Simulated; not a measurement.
# Ce2, a composed functional: a self-consistent calculation at fixed positions

Program: an electronic-structure code (development build), plane waves with its own PAW datasets. The cell is strained, with displaced atoms. It was generated, and needn't be a real material.

## Input

Lengths are in Å, energies in eV and positions fractional. Keys for the starting density, mixing and convergence are left out.

```yaml
crystal:
  lattice:
    - [1.51847459, 2.95224693, -0.00015172]
    - [1.51888865, -2.9524602, 0.00082905]
    - [-0.00114845, 0.00085651, -5.15077374]
  atoms:
    - { symbol: Ce, position: [0.1009094, 0.89427312, 0.74302174] }
    - { symbol: Ce, position: [0.88142095, 0.11283956, 0.25457397] }
kpoints:
  mp_grid: { grid: [7, 7, 4], shift: [0.0, 0.0, 0.0] }
magnetization:
  spin_polarized: false
scf:
  occupations: { method: fermi_dirac }
  lower_state_search: "off"
hamiltonian:
  pseudopotentials: { kind: paw }
  xc:
    exchange: { pbe: { weight: 1.0, kappa: 0.635, mu: 0.2121 } }
    correlation: pbesol
basis:
  ecutwfc: 420
```

## Result

- Free energy: -13148.6898 eV per cell, -6574.3449 eV per atom (its zero depends on the PAW datasets)
- Energy extrapolated to zero smearing: -13148.5973 eV per cell
- Valence electrons: 24
- k-points at the start of the run: 99
- Spin: not polarised

Electrons near each atom are the smooth valence density's integral over a sphere (radii in Å: Ce 1.40). The spheres may overlap, only waves up to 11 Å⁻¹ are summed, and the values aren't ionic charges.

| Atom | Electrons |
|---|---|
| Ce 1 | 9.84 |
| Ce 2 | 9.84 |

Long-wave Fourier components of the smooth valence density, as its integral over the cell times exp(-iG·r), in electrons:

| h k l | d, Å | Re | Im |
|---|---|---|---|
| 0 0 1 | 5.151 | -0.63 | 0.00 |
| 1 -1 0 | 2.952 | 1.79 | 0.14 |
| 0 1 0 | 2.701 | 5.82 | -0.13 |
| 1 0 0 | 2.701 | 5.80 | 0.32 |
| 0 0 2 | 2.575 | -6.61 | -0.10 |
| 1 -1 1 | 2.562 | 6.34 | 0.54 |
| 1 -1 -1 | 2.561 | -6.46 | -0.46 |
| 0 1 -1 | 2.393 | 3.30 | -0.10 |
| 1 0 -1 | 2.392 | -3.65 | -0.17 |
| 1 0 1 | 2.392 | 3.31 | 0.21 |
| 0 1 1 | 2.392 | -3.64 | 0.05 |
| 1 -1 2 | 1.941 | -0.61 | -0.06 |
| 1 -1 -2 | 1.940 | -0.27 | -0.02 |
| 0 1 -2 | 1.864 | -1.60 | 0.06 |

This state isn't known to be the ground state.
